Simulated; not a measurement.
# Sb2Na2Ti2O, a composed functional: a self-consistent calculation at fixed positions

Program: an electronic-structure code (development build), plane waves with its own PAW datasets. The cell is a slab in vacuum. It was generated, and needn't be a real material.

## Input

Lengths are in Å, energies in eV and positions fractional. Keys for the starting density, mixing and convergence are left out.

```yaml
crystal:
  lattice:
    - [8.858461, 0.0, 0.0]
    - [0.950128, 4.12207, 0.0]
    - [0.0, 0.0, 20.25761924]
  atoms:
    - { symbol: Sb, position: [0.674506, 0.171329, 0.53687694] }
    - { symbol: Sb, position: [0.122828, 0.938634, 0.58040479] }
    - { symbol: Na, position: [0.305973, 0.34742, 0.49386454] }
    - { symbol: Na, position: [0.62605, 0.690823, 0.41959521] }
    - { symbol: Ti, position: [0.908092, 0.547807, 0.56199961] }
    - { symbol: Ti, position: [0.960585, 0.014544, 0.45556313] }
    - { symbol: O, position: [0.965836, 0.524307, 0.45774681] }
kpoints:
  mp_grid: { grid: [2, 5, 1], shift: [0.5, 0.5, 0.0] }
magnetization:
  spin_polarized: false
scf:
  occupations: { method: fermi_dirac, width: 0.1086 }
  lower_state_search: "off"
hamiltonian:
  pseudopotentials: { kind: paw }
  xc: { exchange: pbe, correlation: vwn5 }
efield:
  axis: 3
  dipole_correction: true
basis:
  ecutwfc: 420
```

## Result

- Free energy: -21706.0570 eV per cell, -3100.8653 eV per atom (its zero depends on the PAW datasets)
- Energy extrapolated to zero smearing: -21705.9104 eV per cell
- Valence electrons: 78
- k-points at the start of the run: 5
- Spin: not polarised

Electrons near each atom are the smooth valence density's integral over a sphere (radii in Å: Sb 1.40, Na 1.40, Ti 1.40, O 0.95). The spheres may overlap, only waves up to 11 Å⁻¹ are summed, and the values aren't ionic charges.

| Atom | Electrons |
|---|---|
| Sb 1 | 13.14 |
| Sb 2 | 13.19 |
| Na 3 | 8.21 |
| Na 4 | 8.20 |
| Ti 5 | 10.69 |
| Ti 6 | 10.77 |
| O 7 | 5.62 |

Long-wave Fourier components of the smooth valence density, as its integral over the cell times exp(-iG·r), in electrons:

| h k l | d, Å | Re | Im |
|---|---|---|---|
| 0 0 1 | 20.258 | -72.1 | 5.67 |
| 0 0 2 | 10.129 | 56.3 | -9.54 |
| 1 0 0 | 8.632 | 20.5 | 10.8 |
| 1 0 1 | 7.941 | -15.3 | -4.90 |
| 1 0 -1 | 7.941 | -21.9 | -15.5 |
| 0 0 3 | 6.753 | -35.1 | 10.5 |
| 1 0 2 | 6.570 | 8.60 | 0.19 |
| 1 0 -2 | 6.570 | 18.5 | 16.8 |
| 1 0 3 | 5.319 | -2.58 | 2.02 |
| 1 0 -3 | 5.319 | -10.8 | -13.4 |
| 0 0 4 | 5.064 | 13.8 | -8.78 |
| 1 0 4 | 4.368 | -1.20 | -1.64 |
| 1 0 -4 | 4.368 | 0.57 | 5.63 |
| 2 0 0 | 4.316 | 4.33 | -8.64 |

This state isn't known to be the ground state.
